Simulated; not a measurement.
# GeMn3, PBE: a self-consistent calculation at fixed positions

Program: an electronic-structure code (development build), plane waves with its own PAW datasets. The cell matches entry 1533527 of the Crystallography Open Database, at 0.987 times its volume per atom.

## Input

Lengths are in Å, energies in eV and positions fractional. Keys for the starting density, mixing and convergence are left out.

```yaml
crystal:
  lattice:
    - [3.784862, 0.0, 0.0]
    - [0.0, 3.784862, 0.0]
    - [0.0, 0.0, 3.784862]
  atoms:
    - { symbol: Ge, position: [0.0, 0.0, 0.0] }
    - { symbol: Mn, position: [0.0, 0.5, 0.5] }
    - { symbol: Mn, position: [0.5, 0.0, 0.5] }
    - { symbol: Mn, position: [0.5, 0.5, 0.0] }
kpoints:
  mp_grid: { grid: [5, 5, 5], shift: [0.5, 0.5, 0.5] }
magnetization:
  spin_polarized: false
scf:
  occupations: { method: gaussian, width: 0.0195 }
  lower_state_search: "off"
hamiltonian:
  pseudopotentials: { kind: paw }
  xc: pbe
basis:
  ecutwfc: 420
```

## Result

- Free energy: -15989.9630 eV per cell, -3997.4907 eV per atom (its zero depends on the PAW datasets)
- Energy extrapolated to zero smearing: -15989.9604 eV per cell
- Valence electrons: 59
- k-points at the start of the run: 10
- Spin: not polarised

Electrons near each atom are the smooth valence density's integral over a sphere (radii in Å: Ge 1.40, Mn 1.40). The spheres may overlap, only waves up to 11 Å⁻¹ are summed, and the values aren't ionic charges.

| Atom | Electrons |
|---|---|
| Ge 1 | 13.18 |
| Mn 2 | 14.61 |
| Mn 3 | 14.61 |
| Mn 4 | 14.61 |

Long-wave Fourier components of the smooth valence density, as the integral over the cell of the density times exp(-iG·r), in electrons:

| h k l | d, Å | Re | Im |
|---|---|---|---|
| 0 0 1 | 3.785 | -0.96 | 0.00 |
| 0 1 0 | 3.785 | -0.96 | 0.00 |
| 1 0 0 | 3.785 | -0.96 | 0.00 |
| 0 1 1 | 2.676 | -0.59 | 0.00 |
| 0 1 -1 | 2.676 | -0.59 | 0.00 |
| 1 0 1 | 2.676 | -0.59 | 0.00 |
| 1 0 -1 | 2.676 | -0.59 | 0.00 |
| 1 1 0 | 2.676 | -0.59 | 0.00 |
| 1 -1 0 | 2.676 | -0.59 | 0.00 |
| 1 1 1 | 2.185 | 32.1 | 0.00 |
| 1 1 -1 | 2.185 | 32.1 | 0.00 |
| 1 -1 1 | 2.185 | 32.1 | 0.00 |
| 1 -1 -1 | 2.185 | 32.1 | 0.00 |
| 0 0 2 | 1.892 | 28.0 | 0.00 |

This state isn't known to be the ground state. Spin polarisation was switched off, and a magnetic state may lie much lower.
